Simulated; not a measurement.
# AgAuPb, r2SCAN: a self-consistent calculation at fixed positions

Program: an electronic-structure code (development build), plane waves with its own PAW datasets. The cell is a known structure type with other elements put in, then strained and with its atoms displaced. It was generated, and needn't be a real material.

## Input

Lengths are in Å, energies in eV and positions fractional. Keys for the starting density, mixing and convergence are left out.

```yaml
crystal:
  lattice:
    - [-0.009751, 3.406526, 3.305973]
    - [3.424591, -0.083672, 3.379893]
    - [3.353715, 3.409571, -0.012796]
  atoms:
    - { symbol: Ag, position: [0.471853, 0.550145, 0.500131] }
    - { symbol: Au, position: [0.248294, 0.18587, 0.306274] }
    - { symbol: Pb, position: [0.028716, 0.985647, 0.012781] }
kpoints:
  mp_grid: { grid: [5, 5, 5], shift: [0.5, 0.0, 0.5] }
magnetization:
  spin_polarized: false
scf:
  occupations: { method: fermi_dirac }
  lower_state_search: "off"
hamiltonian:
  pseudopotentials: { kind: paw }
  xc: r2scan
basis:
  ecutwfc: 500
```

## Result

- Free energy: -32687.8445 eV per cell, -10895.9482 eV per atom (its zero depends on the PAW datasets)
- Energy extrapolated to zero smearing: -32687.8234 eV per cell
- Valence electrons: 52
- k-points at the start of the run: 63
- Spin: not polarised

Electrons near each atom are the smooth valence density's integral over a sphere (radii in Å: Ag 1.40, Au 1.40, Pb 1.40). The spheres may overlap, only waves up to 11 Å⁻¹ are summed, and the values aren't ionic charges.

| Atom | Electrons |
|---|---|
| Ag 1 | 18.00 |
| Au 2 | 17.91 |
| Pb 3 | 11.98 |

Long-wave Fourier components of the smooth valence density, as its integral over the cell times exp(-iG·r), in electrons:

| h k l | d, Å | Re | Im |
|---|---|---|---|
| 0 1 0 | 4.010 | 0.94 | -7.69 |
| 0 0 1 | 3.901 | -10.3 | -14.0 |
| 1 0 0 | 3.895 | -5.16 | -18.4 |
| 1 1 1 | 3.882 | -6.25 | 14.5 |
| 1 0 1 | 3.448 | 9.49 | 4.66 |
| 0 1 1 | 3.393 | 8.47 | -4.83 |
| 1 1 0 | 3.348 | 9.97 | -7.78 |
| 1 -1 0 | 2.447 | 23.8 | -0.16 |
| 0 1 -1 | 2.433 | 22.6 | 4.16 |
| 1 2 1 | 2.405 | 23.3 | -0.91 |
| 1 1 2 | 2.391 | 24.5 | -5.50 |
| 2 1 1 | 2.372 | 24.6 | -0.89 |
| 1 0 -1 | 2.362 | 24.1 | 4.49 |
| 1 -1 1 | 2.103 | -8.72 | -11.4 |

This state isn't known to be the ground state.
